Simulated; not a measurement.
# Ni2Si2Y, PBE: a self-consistent calculation at fixed positions

Program: an electronic-structure code (development build), plane waves with its own PAW datasets. The cell is a known structure type with other elements put in, at an estimated volume. It was generated, and needn't be a real material.

## Input

Lengths are in Å, energies in eV and positions fractional. Keys for the starting density, mixing and convergence are left out.

```yaml
crystal:
  lattice:
    - [0.0, 4.056328, 0.0]
    - [4.056328, 0.0, 0.0]
    - [2.028164, 2.028164, -4.920091]
  atoms:
    - { symbol: Ni, position: [0.25, 0.75, 0.5] }
    - { symbol: Ni, position: [0.75, 0.25, 0.5] }
    - { symbol: Si, position: [0.3711, 0.3711, 0.2578] }
    - { symbol: Si, position: [0.6289, 0.6289, 0.7422] }
    - { symbol: "Y", position: [0.0, 0.0, 0.0] }
kpoints:
  mp_grid: { grid: [5, 5, 4], shift: [0.0, 0.0, 0.5] }
magnetization:
  spin_polarized: false
scf:
  occupations: { method: fermi_dirac }
  lower_state_search: "off"
hamiltonian:
  pseudopotentials: { kind: paw }
  xc: pbe
basis:
  ecutwfc: 420
```

## Result

- Free energy: -16803.9172 eV per cell, -3360.7834 eV per atom (its zero depends on the PAW datasets)
- Energy extrapolated to zero smearing: -16803.8581 eV per cell
- Valence electrons: 55
- k-points at the start of the run: 30
- Spin: not polarised

Electrons near each atom are the smooth valence density's integral over a sphere (radii in Å: Ni 1.38, Si 1.40, Y 1.40). The spheres may overlap, only waves up to 11 Å⁻¹ are summed, and the values aren't ionic charges.

| Atom | Electrons |
|---|---|
| Ni 1 | 17.78 |
| Ni 2 | 17.78 |
| Si 3 | 3.54 |
| Si 4 | 3.54 |
| Y 5 | 8.81 |

Long-wave Fourier components of the smooth valence density, as its integral over the cell times exp(-iG·r), in electrons:

| h k l | d, Å | Re | Im |
|---|---|---|---|
| 0 0 1 | 4.920 | -24.4 | 0.00 |
| 0 1 0 | 3.750 | 4.09 | 0.00 |
| 0 1 1 | 3.750 | 4.09 | 0.00 |
| 1 0 0 | 3.750 | 4.09 | 0.00 |
| 1 0 1 | 3.750 | 4.09 | 0.00 |
| 1 1 1 | 2.868 | -19.9 | 0.00 |
| 1 -1 0 | 2.868 | -19.9 | 0.00 |
| 0 1 2 | 2.550 | 5.12 | 0.00 |
| 0 1 -1 | 2.550 | 5.12 | 0.00 |
| 1 0 2 | 2.550 | 5.12 | 0.00 |
| 1 0 -1 | 2.550 | 5.12 | 0.00 |
| 1 1 0 | 2.478 | 28.5 | 0.00 |
| 1 1 2 | 2.478 | 28.5 | 0.00 |
| 1 -1 1 | 2.478 | 28.5 | 0.00 |

This state isn't known to be the ground state.
